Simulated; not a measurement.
# Nd2Se2, PBE +U: a self-consistent calculation at fixed positions

Program: an electronic-structure code (development build), plane waves with its own PAW datasets. The cell matches entry 9008691 of the Crystallography Open Database, at 0.971 times its volume per atom.

## Input

Lengths are in Å, energies in eV and positions fractional. Keys for the starting density, mixing and convergence are left out.

```yaml
crystal:
  lattice:
    - [2.86622284, 5.73244569, 2.86622284]
    - [2.86622284, 0.0, 2.86622284]
    - [-2.86622284, 0.0, 2.86622284]
  atoms:
    - { symbol: Nd, position: [0.0, 0.0, 0.0], spin: 3.0 }
    - { symbol: Nd, position: [0.5, 0.0, 0.5], spin: 3.0 }
    - { symbol: Se, position: [0.0, 0.5, 0.5], spin: 0.0 }
    - { symbol: Se, position: [0.5, 0.5, 0.0], spin: 0.0 }
kpoints:
  mp_grid: { grid: [3, 5, 5], shift: [0.0, 0.0, 0.0] }
magnetization:
  spin_polarized: true
scf:
  occupations: { method: fermi_dirac }
hamiltonian:
  pseudopotentials: { kind: paw }
  xc: pbe
  hubbard:
    projectors: all-electron-ortho-atomic
    sites: [{ species: Nd, l: f, u_eff: 2.5 }]
basis:
  ecutwfc: 420
```

## Result

- Free energy: -25606.5054 eV per cell, -6401.6264 eV per atom (its zero depends on the PAW datasets)
- Energy extrapolated to zero smearing: -25606.4446 eV per cell
- Valence electrons: 60
- k-points at the start of the run: 38 (the crystal's symmetry wasn't imposed)
- Spin: collinear
- Total spin moment of the cell: about 6.8 μB

Electrons near each atom are the smooth valence density's integral over a sphere (radii in Å: Nd 1.40, Se 1.40). The spheres may overlap, only waves up to 11 Å⁻¹ are summed, and the values aren't ionic charges. The spin moments are the program's own, from other spheres that don't overlap.

| Atom | Electrons | Spin moment, μB |
|---|---|---|
| Nd 1 | 11.64 | 3.22 |
| Nd 2 | 11.64 | 3.22 |
| Se 3 | 15.33 | -0.03 |
| Se 4 | 15.33 | -0.03 |

Long-wave Fourier components of the smooth valence density, as its integral over the cell times exp(-iG·r), in electrons:

| h k l | d, Å | Re | Im |
|---|---|---|---|
| 0 1 0 | 3.310 | -8.45 | 0.00 |
| 1 0 1 | 3.310 | -8.45 | 0.00 |
| 1 0 -1 | 3.310 | -8.45 | 0.00 |
| 2 1 0 | 3.310 | -8.44 | 0.00 |
| 2 0 0 | 2.866 | 33.6 | 0.00 |
| 1 1 1 | 2.866 | 33.6 | 0.00 |
| 1 1 -1 | 2.866 | 33.6 | 0.00 |
| 1 -1 1 | 2.027 | 22.3 | 0.00 |
| 1 -1 -1 | 2.027 | 22.3 | 0.00 |
| 3 1 1 | 2.027 | 22.3 | 0.00 |
| 3 1 -1 | 2.027 | 22.3 | 0.00 |
| 0 0 2 | 2.027 | 22.3 | 0.00 |
| 2 2 0 | 2.027 | 22.3 | 0.00 |
| 2 -1 0 | 1.728 | -9.12 | 0.00 |

This state isn't known to be the ground state. An open f shell has many self-consistent states, and a run often ends in a higher one.
